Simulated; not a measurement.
# CdRb2Pd2F6, BLYP: a self-consistent calculation at fixed positions

Program: an electronic-structure code (development build), plane waves with its own PAW datasets. The cell is a known structure type with other elements put in, at an estimated volume. It was generated, and needn't be a real material.

## Input

Lengths are in Å, energies in eV and positions fractional. Keys for the starting density, mixing and convergence are left out.

```yaml
crystal:
  lattice:
    - [5.760074, 0.0, 0.0]
    - [-2.880037, 4.988375, 0.0]
    - [-2.880037, 1.662792, 6.567314]
  atoms:
    - { symbol: Cd, position: [0.0, 0.0, 0.0] }
    - { symbol: Rb, position: [0.8038, 0.1962, 0.4113] }
    - { symbol: Rb, position: [0.1962, 0.8038, 0.5887] }
    - { symbol: Pd, position: [0.62695, 0.37305, 0.88075] }
    - { symbol: Pd, position: [0.37305, 0.62695, 0.11925] }
    - { symbol: F, position: [0.74441, 0.25559, 0.77203] }
    - { symbol: F, position: [0.74441, 0.71679, 0.77203] }
    - { symbol: F, position: [0.28321, 0.25559, 0.77203] }
    - { symbol: F, position: [0.25559, 0.74441, 0.22797] }
    - { symbol: F, position: [0.71679, 0.74441, 0.22797] }
    - { symbol: F, position: [0.25559, 0.28321, 0.22797] }
kpoints:
  mp_grid: { grid: [4, 4, 3], shift: [0.0, 0.0, 0.5] }
magnetization:
  spin_polarized: false
scf:
  occupations: { method: fermi_dirac }
  lower_state_search: "off"
hamiltonian:
  pseudopotentials: { kind: paw }
  xc: blyp
basis:
  ecutwfc: 420
```

## Result

- Free energy: -33656.8004 eV per cell, -3059.7091 eV per atom (its zero depends on the PAW datasets)
- Energy extrapolated to zero smearing: -33656.7101 eV per cell
- Valence electrons: 116
- k-points at the start of the run: 17
- Spin: not polarised

Electrons near each atom are the smooth valence density's integral over a sphere (radii in Å: Cd 1.40, Rb 1.40, Pd 1.40, F 0.96). The spheres may overlap, only waves up to 11 Å⁻¹ are summed, and the values aren't ionic charges.

| Atom | Electrons |
|---|---|
| Cd 1 | 18.56 |
| Rb 2 | 7.46 |
| Rb 3 | 7.46 |
| Pd 4 | 19.45 |
| Pd 5 | 19.45 |
| F 6 | 6.92 |
| F 7 | 6.92 |
| F 8 | 6.92 |
| F 9 | 6.92 |
| F 10 | 6.92 |
| F 11 | 6.92 |

Long-wave Fourier components of the smooth valence density, as its integral over the cell times exp(-iG·r), in electrons:

| h k l | d, Å | Re | Im |
|---|---|---|---|
| 0 0 1 | 6.567 | 35.1 | 0.00 |
| 0 1 0 | 4.836 | -3.41 | 0.00 |
| 1 0 0 | 4.836 | -3.41 | 0.00 |
| 1 -1 -1 | 4.836 | -3.44 | 0.00 |
| 1 0 -1 | 4.450 | 18.3 | 0.00 |
| 0 1 1 | 4.450 | 18.3 | 0.00 |
| 1 -1 0 | 4.450 | 18.3 | 0.00 |
| 0 1 -1 | 3.505 | -21.1 | 0.00 |
| 1 0 1 | 3.505 | -21.1 | 0.00 |
| 1 -1 -2 | 3.505 | -21.1 | 0.00 |
| 0 0 2 | 3.284 | -12.7 | 0.00 |
| 0 1 2 | 3.092 | 43.6 | 0.00 |
| 1 0 -2 | 3.092 | 43.6 | 0.00 |
| 1 -1 1 | 3.092 | 43.6 | 0.00 |

This state isn't known to be the ground state.
